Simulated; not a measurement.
# K4Li2Al2F12, PBE: a self-consistent calculation at fixed positions

Program: an electronic-structure code (development build), plane waves with its own PAW datasets. The cell is strained, with displaced atoms. It was generated, and needn't be a real material.

## Input

Lengths are in Å, energies in eV and positions fractional. Keys for the starting density, mixing and convergence are left out.

```yaml
crystal:
  lattice:
    - [-3.853042, 2.0e-06, 3.856841]
    - [3.850476, 0.001402, 3.854275]
    - [0.0014, 7.706497, 0.001404]
  atoms:
    - { symbol: K, position: [0.99108, 0.499663, 0.247044] }
    - { symbol: K, position: [0.504894, 0.993905, 0.751771] }
    - { symbol: K, position: [0.997867, 0.496913, 0.745928] }
    - { symbol: K, position: [0.501225, 0.007275, 0.245959] }
    - { symbol: Li, position: [0.99765, 0.997044, 0.494823] }
    - { symbol: Li, position: [0.498431, 0.493689, 0.002676] }
    - { symbol: Al, position: [0.999269, 0.009917, 0.00428] }
    - { symbol: Al, position: [0.506712, 0.498128, 0.496392] }
    - { symbol: F, position: [0.268773, 0.734257, 0.500931] }
    - { symbol: F, position: [0.772592, 0.237129, 0.000212] }
    - { symbol: F, position: [0.001686, 0.995796, 0.23126] }
    - { symbol: F, position: [0.496312, 0.502339, 0.728264] }
    - { symbol: F, position: [0.235127, 0.75847, 0.999364] }
    - { symbol: F, position: [0.726905, 0.268831, 0.497116] }
    - { symbol: F, position: [0.99791, 0.998168, 0.771327] }
    - { symbol: F, position: [0.509372, 0.501981, 0.268208] }
    - { symbol: F, position: [0.227831, 0.229229, 0.99204] }
    - { symbol: F, position: [0.732073, 0.731205, 0.49416] }
    - { symbol: F, position: [0.267388, 0.269986, 0.502152] }
    - { symbol: F, position: [0.765228, 0.7671, 0.99959] }
kpoints:
  mp_grid: { grid: [4, 4, 3], shift: [0.0, 0.5, 0.0] }
magnetization:
  spin_polarized: false
scf:
  occupations: { method: fermi_dirac }
  lower_state_search: "off"
hamiltonian:
  pseudopotentials: { kind: paw }
  xc: pbe
basis:
  ecutwfc: 420
```

## Result

- Free energy: -17365.6913 eV per cell, -868.2846 eV per atom (its zero depends on the PAW datasets)
- Energy extrapolated to zero smearing: -17365.6913 eV per cell
- Valence electrons: 132
- k-points at the start of the run: 24
- Spin: not polarised

Electrons near each atom are the smooth valence density's integral over a sphere (radii in Å: K 1.40, Li 1.40, Al 1.40, F 0.96). The spheres may overlap, only waves up to 11 Å⁻¹ are summed, and the values aren't ionic charges.

| Atom | Electrons |
|---|---|
| K 1 | 7.91 |
| K 2 | 7.90 |
| K 3 | 7.90 |
| K 4 | 7.90 |
| Li 5 | 3.19 |
| Li 6 | 3.23 |
| Al 7 | 5.20 |
| Al 8 | 5.34 |
| F 9 | 6.78 |
| F 10 | 6.81 |
| F 11 | 6.80 |
| F 12 | 6.79 |
| F 13 | 6.77 |
| F 14 | 6.81 |
| F 15 | 6.79 |
| F 16 | 6.80 |
| F 17 | 6.81 |
| F 18 | 6.80 |
| F 19 | 6.79 |
| F 20 | 6.78 |

Long-wave Fourier components of the smooth valence density, as its integral over the cell times exp(-iG·r), in electrons:

| h k l | d, Å | Re | Im |
|---|---|---|---|
| 0 0 1 | 7.707 | 0.23 | -0.09 |
| 1 0 0 | 5.452 | -0.10 | 1.06 |
| 0 1 0 | 5.448 | -0.62 | 0.16 |
| 1 0 1 | 4.451 | 8.29 | 0.00 |
| 1 0 -1 | 4.451 | 5.68 | -0.11 |
| 0 1 1 | 4.450 | 6.85 | -0.07 |
| 0 1 -1 | 4.448 | 6.71 | -0.18 |
| 1 1 0 | 3.856 | 6.59 | -0.79 |
| 0 0 2 | 3.853 | 6.67 | 0.38 |
| 1 -1 0 | 3.852 | 6.50 | -0.05 |
| 1 1 1 | 3.449 | -0.46 | -0.86 |
| 1 1 -1 | 3.448 | 0.15 | -0.11 |
| 1 -1 -1 | 3.446 | 1.40 | 0.70 |
| 1 -1 1 | 3.445 | -2.01 | 0.88 |

This state isn't known to be the ground state.
